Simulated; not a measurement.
# IrB2Eu, RPBE: a self-consistent calculation at fixed positions

Program: an electronic-structure code (development build), plane waves with its own PAW datasets. The system is an isolated atom, molecule or cluster in a periodic box.

## Input

Lengths are in Å, energies in eV and positions fractional. Keys for the starting density, mixing and convergence are left out.

```yaml
crystal:
  lattice:
    - [12.259113, 0.0, 0.0]
    - [0.0, 12.259113, 0.0]
    - [0.0, 0.0, 12.259113]
  atoms:
    - { symbol: Ir, position: [0.5, 0.5, 0.5], spin: 1 }
    - { symbol: B, position: [0.397784836, 0.555298335, 0.379746584] }
    - { symbol: Eu, position: [0.397784836, 0.313181299, 0.379746584], spin: 7 }
    - { symbol: B, position: [0.397784836, 0.444701665, 0.620253416] }
kpoints:
  mp_grid: { grid: [1, 1, 1], shift: [0.0, 0.0, 0.0] }
magnetization:
  spin_polarized: true
scf:
  occupations: { method: cold, width: 0.0104 }
hamiltonian:
  pseudopotentials: { kind: paw }
  xc: rpbe
basis:
  ecutwfc: 420
```

## Result

- Free energy: -21032.6623 eV per cell, -5258.1656 eV per atom (its zero depends on the PAW datasets)
- Energy extrapolated to zero smearing: -21032.6623 eV per cell
- Valence electrons: 40
- k-points at the start of the run: 1
- Spin: collinear
- Total spin moment of the cell: about 8.0 μB

Electrons near each atom are the smooth valence density's integral over a sphere (radii in Å: Ir 1.40, B 1.15, Eu 1.40). The spheres may overlap, only waves up to 11 Å⁻¹ are summed, and the values aren't ionic charges. The spin moments are the program's own, from other spheres that don't overlap.

| Atom | Electrons | Spin moment, μB |
|---|---|---|
| Ir 1 | 15.97 | 0.04 |
| B 2 | 2.35 | 0.04 |
| Eu 3 | 14.77 | 6.96 |
| B 4 | 2.31 | 0.02 |

Long-wave Fourier components of the smooth valence density, as its integral over the cell times exp(-iG·r), in electrons:

| h k l | d, Å | Re | Im |
|---|---|---|---|
| 0 0 1 | 12.259 | -32.4 | -10.8 |
| 0 1 0 | 12.259 | -28.3 | -14.6 |
| 1 0 0 | 12.259 | -34.0 | -13.1 |
| 0 1 1 | 8.668 | 15.9 | 14.4 |
| 0 1 -1 | 8.668 | 32.3 | 6.15 |
| 1 0 1 | 8.668 | 21.9 | 17.5 |
| 1 0 -1 | 8.668 | 34.3 | 0.72 |
| 1 1 0 | 8.668 | 16.6 | 18.1 |
| 1 -1 0 | 8.668 | 33.2 | -4.48 |
| 1 1 1 | 7.078 | -6.99 | -11.1 |
| 1 1 -1 | 7.078 | -24.5 | -14.2 |
| 1 -1 1 | 7.078 | -31.5 | -4.64 |
| 1 -1 -1 | 7.078 | -23.4 | 11.2 |
| 0 0 2 | 6.130 | 15.9 | 14.2 |

This state isn't known to be the ground state.
